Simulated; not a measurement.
# W7Zr4, a composed functional: a self-consistent calculation at fixed positions

Program: an electronic-structure code (development build), plane waves with its own PAW datasets. The cell is a crystal's, with a point defect. It was generated, and needn't be a real material.

## Input

Lengths are in Å, energies in eV and positions fractional. Keys for the starting density, mixing and convergence are left out.

```yaml
crystal:
  lattice:
    - [-3.738598, -0.079838, 3.899794]
    - [3.719902, 0.007894, 3.881098]
    - [0.087732, 7.676522, -0.071943]
  atoms:
    - { symbol: W, position: [0.009448, 0.249447, 0.640552] }
    - { symbol: W, position: [0.51937, 0.703919, 0.113833] }
    - { symbol: W, position: [0.733687, 0.007297, 0.390449] }
    - { symbol: W, position: [0.255626, 0.997119, 0.374975] }
    - { symbol: W, position: [0.754974, 0.487492, 0.859524] }
    - { symbol: W, position: [0.029825, 0.748642, 0.650924] }
    - { symbol: W, position: [0.529661, 0.240493, 0.118924] }
    - { symbol: Zr, position: [0.009751, 0.965599, 0.988716] }
    - { symbol: Zr, position: [0.462872, 0.49113, 0.500767] }
    - { symbol: Zr, position: [0.008681, 0.499762, 0.287986] }
    - { symbol: Zr, position: [0.4987, 0.021487, 0.752314] }
kpoints:
  mp_grid: { grid: [4, 4, 3], shift: [0.0, 0.5, 0.5] }
magnetization:
  spin_polarized: false
scf:
  occupations: { method: gaussian, width: 0.0428 }
  lower_state_search: "off"
hamiltonian:
  pseudopotentials: { kind: paw }
  xc: { exchange: r2scan, correlation: pbesol }
basis:
  ecutwfc: 500
```

## Result

- Free energy: -89670.7189 eV per cell, -8151.8835 eV per atom (its zero depends on the PAW datasets)
- Energy extrapolated to zero smearing: -89670.7155 eV per cell
- Valence electrons: 146
- k-points at the start of the run: 24
- Spin: not polarised

Electrons near each atom are the smooth valence density's integral over a sphere (radii in Å: W 1.40, Zr 1.40). The spheres may overlap, only waves up to 11 Å⁻¹ are summed, and the values aren't ionic charges.

| Atom | Electrons |
|---|---|
| W 1 | 12.66 |
| W 2 | 12.50 |
| W 3 | 12.55 |
| W 4 | 12.53 |
| W 5 | 12.59 |
| W 6 | 12.56 |
| W 7 | 12.56 |
| Zr 8 | 9.92 |
| Zr 9 | 10.02 |
| Zr 10 | 9.96 |
| Zr 11 | 9.98 |

Long-wave Fourier components of the smooth valence density, as its integral over the cell times exp(-iG·r), in electrons:

| h k l | d, Å | Re | Im |
|---|---|---|---|
| 0 0 1 | 7.674 | -9.62 | -2.92 |
| 1 0 0 | 5.396 | -0.93 | 8.65 |
| 0 1 0 | 5.371 | 8.36 | -1.46 |
| 1 0 -1 | 4.477 | -6.92 | -3.55 |
| 0 1 1 | 4.408 | -4.21 | -0.76 |
| 0 1 -1 | 4.392 | -5.24 | 5.56 |
| 1 0 1 | 4.354 | -16.5 | 25.9 |
| 1 1 0 | 3.890 | 3.35 | -4.73 |
| 0 0 2 | 3.837 | -2.05 | -4.14 |
| 1 -1 0 | 3.728 | -2.92 | -10.7 |
| 1 1 -1 | 3.496 | -1.58 | -6.87 |
| 1 1 1 | 3.444 | 9.05 | -6.25 |
| 1 -1 -1 | 3.385 | -3.14 | -8.52 |
| 1 -1 1 | 3.324 | 10.4 | -10.3 |

This state isn't known to be the ground state.
